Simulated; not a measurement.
# As2Ta2Rb2, a composed functional: a self-consistent calculation at fixed positions

Program: an electronic-structure code (development build), plane waves with its own PAW datasets. The cell is a known structure type with other elements put in, then strained and with its atoms displaced. It was generated, and needn't be a real material.

## Input

Lengths are in Å, energies in eV and positions fractional. Keys for the starting density, mixing and convergence are left out.

```yaml
crystal:
  lattice:
    - [4.314084, -0.041972, 0.011621]
    - [-0.041972, 4.365685, 0.004667]
    - [0.021298, 0.008554, 7.836903]
  atoms:
    - { symbol: As, position: [0.004234, 0.497925, 0.192982] }
    - { symbol: As, position: [0.502135, 0.997961, 0.822256] }
    - { symbol: Ta, position: [0.007555, 0.99948, 0.996821] }
    - { symbol: Ta, position: [0.496401, 0.499027, 0.009675] }
    - { symbol: Rb, position: [0.997565, 0.500502, 0.642799] }
    - { symbol: Rb, position: [0.503051, 0.988893, 0.353252] }
kpoints:
  mp_grid: { grid: [4, 4, 3], shift: [0.0, 0.0, 0.0] }
magnetization:
  spin_polarized: false
scf:
  occupations: { method: methfessel_paxton, width: 0.1657 }
  lower_state_search: "off"
hamiltonian:
  pseudopotentials: { kind: paw }
  xc: { exchange: { rpw86: 0.75, b88: 0.25 }, correlation: lyp }
basis:
  ecutwfc: 420
```

## Result

- Free energy: -36327.5098 eV per cell, -6054.5850 eV per atom (its zero depends on the PAW datasets)
- Energy extrapolated to zero smearing: -36327.5098 eV per cell
- Valence electrons: 74
- k-points at the start of the run: 26
- Spin: not polarised

Electrons near each atom are the smooth valence density's integral over a sphere (radii in Å: As 1.40, Ta 1.40, Rb 1.40). The spheres may overlap, only waves up to 11 Å⁻¹ are summed, and the values aren't ionic charges.

| Atom | Electrons |
|---|---|
| As 1 | 14.46 |
| As 2 | 14.51 |
| Ta 3 | 11.31 |
| Ta 4 | 11.31 |
| Rb 5 | 7.53 |
| Rb 6 | 7.55 |

Long-wave Fourier components of the smooth valence density, as its integral over the cell times exp(-iG·r), in electrons:

| h k l | d, Å | Re | Im |
|---|---|---|---|
| 0 0 1 | 7.837 | 24.8 | -1.13 |
| 0 1 0 | 4.365 | -0.03 | 0.41 |
| 1 0 0 | 4.313 | 0.00 | -0.61 |
| 0 0 2 | 3.918 | -1.96 | 0.81 |
| 0 1 1 | 3.817 | 1.15 | 13.3 |
| 0 1 -1 | 3.810 | 1.14 | -13.8 |
| 1 0 1 | 3.788 | -1.53 | -12.9 |
| 1 0 -1 | 3.770 | -0.69 | 11.4 |
| 1 -1 0 | 3.098 | -15.9 | 0.76 |
| 1 1 0 | 3.039 | -15.8 | -0.22 |
| 0 1 2 | 2.919 | 0.78 | 23.0 |
| 0 1 -2 | 2.913 | 1.67 | -23.1 |
| 1 0 2 | 2.908 | -1.44 | -21.3 |
| 1 0 -2 | 2.893 | -0.84 | 20.5 |

This state isn't known to be the ground state.
